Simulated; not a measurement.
# Cd2O6V2, ωPBEh: a self-consistent calculation at fixed positions

Program: an electronic-structure code (development build), plane waves with its own PAW datasets. The cell is a known structure type with other elements put in, then strained and with its atoms displaced. It was generated, and needn't be a real material.

## Input

Lengths are in Å, energies in eV and positions fractional. Keys for the starting density, mixing and convergence are left out.

```yaml
crystal:
  lattice:
    - [2.658241, 4.661709, -0.041967]
    - [-2.707433, 4.690109, -0.027907]
    - [0.003106, -3.155412, 5.100197]
  atoms:
    - { symbol: Cd, position: [0.166088, 0.129888, 0.447582] }
    - { symbol: Cd, position: [0.842883, 0.875073, 0.57941] }
    - { symbol: O, position: [0.467927, 0.716717, 0.241198] }
    - { symbol: O, position: [0.09508, 0.437674, 0.23715] }
    - { symbol: O, position: [0.733171, 0.037908, 0.231608] }
    - { symbol: O, position: [0.553536, 0.2883, 0.777787] }
    - { symbol: O, position: [0.939554, 0.535213, 0.757528] }
    - { symbol: O, position: [0.293382, 0.937405, 0.781912] }
    - { symbol: V, position: [0.358744, 0.375528, 0.063287] }
    - { symbol: V, position: [0.62473, 0.676296, 0.946813] }
kpoints:
  mp_grid: { grid: [3, 3, 2], shift: [0, 0, 0] }
magnetization:
  spin_polarized: false
scf:
  occupations: { method: fermi_dirac }
hamiltonian:
  pseudopotentials: { kind: paw }
  xc: wpbeh
basis:
  ecutwfc: 420
```

## Result

The hybrid ran on the mesh above. Its free energy and density were then corrected to a 4×4×4 mesh, by adding the change that a PBE run showed between the two meshes.

- Free energy: -25740.0320 eV per cell, -2574.0032 eV per atom (its zero depends on the PAW datasets)
- Valence electrons: 102
- k-points at the start of the run: 10
- Spin: not polarised

Electrons near each atom are the smooth valence density's integral over a sphere (radii in Å: Cd 1.40, O 0.95, V 1.40). The spheres may overlap, only waves up to 11 Å⁻¹ are summed, and the values aren't ionic charges.

| Atom | Electrons |
|---|---|
| Cd 1 | 18.71 |
| Cd 2 | 18.72 |
| O 3 | 5.69 |
| O 4 | 5.61 |
| O 5 | 5.64 |
| O 6 | 5.67 |
| O 7 | 5.62 |
| O 8 | 5.70 |
| V 9 | 12.31 |
| V 10 | 12.51 |

Long-wave Fourier components of the smooth valence density, as its integral over the cell times exp(-iG·r), in electrons:

| h k l | d, Å | Re | Im |
|---|---|---|---|
| 0 0 1 | 5.076 | -7.57 | 1.88 |
| 1 1 -1 | 4.488 | 6.09 | 1.16 |
| 0 1 0 | 4.466 | 8.59 | 1.48 |
| 1 0 0 | 4.417 | 0.82 | -1.31 |
| 0 1 -1 | 3.989 | -18.8 | 0.29 |
| 1 0 -1 | 3.979 | -14.5 | -1.07 |
| 1 1 0 | 3.958 | -15.4 | 0.67 |
| 1 1 -2 | 2.974 | -33.9 | -3.30 |
| 0 1 1 | 2.948 | -33.8 | 4.01 |
| 1 0 1 | 2.924 | -34.5 | 1.88 |
| 1 2 -1 | 2.708 | 27.4 | -3.62 |
| 2 1 -1 | 2.683 | 26.5 | 1.43 |
| 1 -1 0 | 2.683 | 28.8 | 4.72 |
| 1 0 -2 | 2.559 | -5.91 | 0.49 |

This state isn't known to be the ground state.
